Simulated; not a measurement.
# Hf2W4, PBE: a self-consistent calculation at fixed positions

Program: an electronic-structure code (development build), plane waves with its own PAW datasets. The cell is a known structure type with other elements put in, then strained and with its atoms displaced. It was generated, and needn't be a real material.

## Input

Lengths are in Å, energies in eV and positions fractional. Keys for the starting density, mixing and convergence are left out.

```yaml
crystal:
  lattice:
    - [-0.149904, 3.736728, 3.873474]
    - [3.72418, -0.114799, 3.838369]
    - [3.725641, 3.703084, -0.11626]
  atoms:
    - { symbol: Hf, position: [0.986813, 0.979631, 0.033373] }
    - { symbol: Hf, position: [0.294132, 0.263495, 0.213013] }
    - { symbol: W, position: [0.642321, 0.600124, 0.642729] }
    - { symbol: W, position: [0.119646, 0.652492, 0.555088] }
    - { symbol: W, position: [0.61964, 0.59986, 0.141061] }
    - { symbol: W, position: [0.602097, 0.146154, 0.640445] }
kpoints:
  mp_grid: { grid: [4, 4, 4], shift: [0.5, 0.5, 0.5] }
magnetization:
  spin_polarized: false
scf:
  occupations: { method: fermi_dirac }
  lower_state_search: "off"
hamiltonian:
  pseudopotentials: { kind: paw }
  xc: pbe
basis:
  ecutwfc: 420
```

## Result

- Free energy: -72980.9917 eV per cell, -12163.4986 eV per atom (its zero depends on the PAW datasets)
- Energy extrapolated to zero smearing: -72980.9250 eV per cell
- Valence electrons: 108
- k-points at the start of the run: 32
- Spin: not polarised

Electrons near each atom are the smooth valence density's integral over a sphere (radii in Å: Hf 1.40, W 1.40). The spheres may overlap, only waves up to 11 Å⁻¹ are summed, and the values aren't ionic charges.

| Atom | Electrons |
|---|---|
| Hf 1 | 23.97 |
| Hf 2 | 23.99 |
| W 3 | 12.77 |
| W 4 | 12.70 |
| W 5 | 12.71 |
| W 6 | 12.65 |

Long-wave Fourier components of the smooth valence density, as its integral over the cell times exp(-iG·r), in electrons:

| h k l | d, Å | Re | Im |
|---|---|---|---|
| 1 0 0 | 4.505 | 0.62 | -4.48 |
| 0 1 0 | 4.452 | 2.94 | -6.13 |
| 0 0 1 | 4.448 | 9.53 | -13.6 |
| 1 1 1 | 4.274 | 12.4 | 4.34 |
| 1 1 0 | 3.911 | 4.37 | 11.5 |
| 0 1 1 | 3.795 | 4.63 | -4.47 |
| 1 0 1 | 3.774 | -5.35 | -2.41 |
| 1 0 -1 | 2.780 | 30.6 | 0.03 |
| 0 1 -1 | 2.747 | 29.7 | -3.13 |
| 1 -1 0 | 2.731 | 32.3 | -9.51 |
| 2 1 1 | 2.686 | 31.1 | -4.85 |
| 1 2 1 | 2.671 | 31.4 | 1.90 |
| 1 1 2 | 2.625 | 29.4 | 2.57 |
| 1 1 -1 | 2.376 | 10.7 | -13.9 |

This state isn't known to be the ground state.
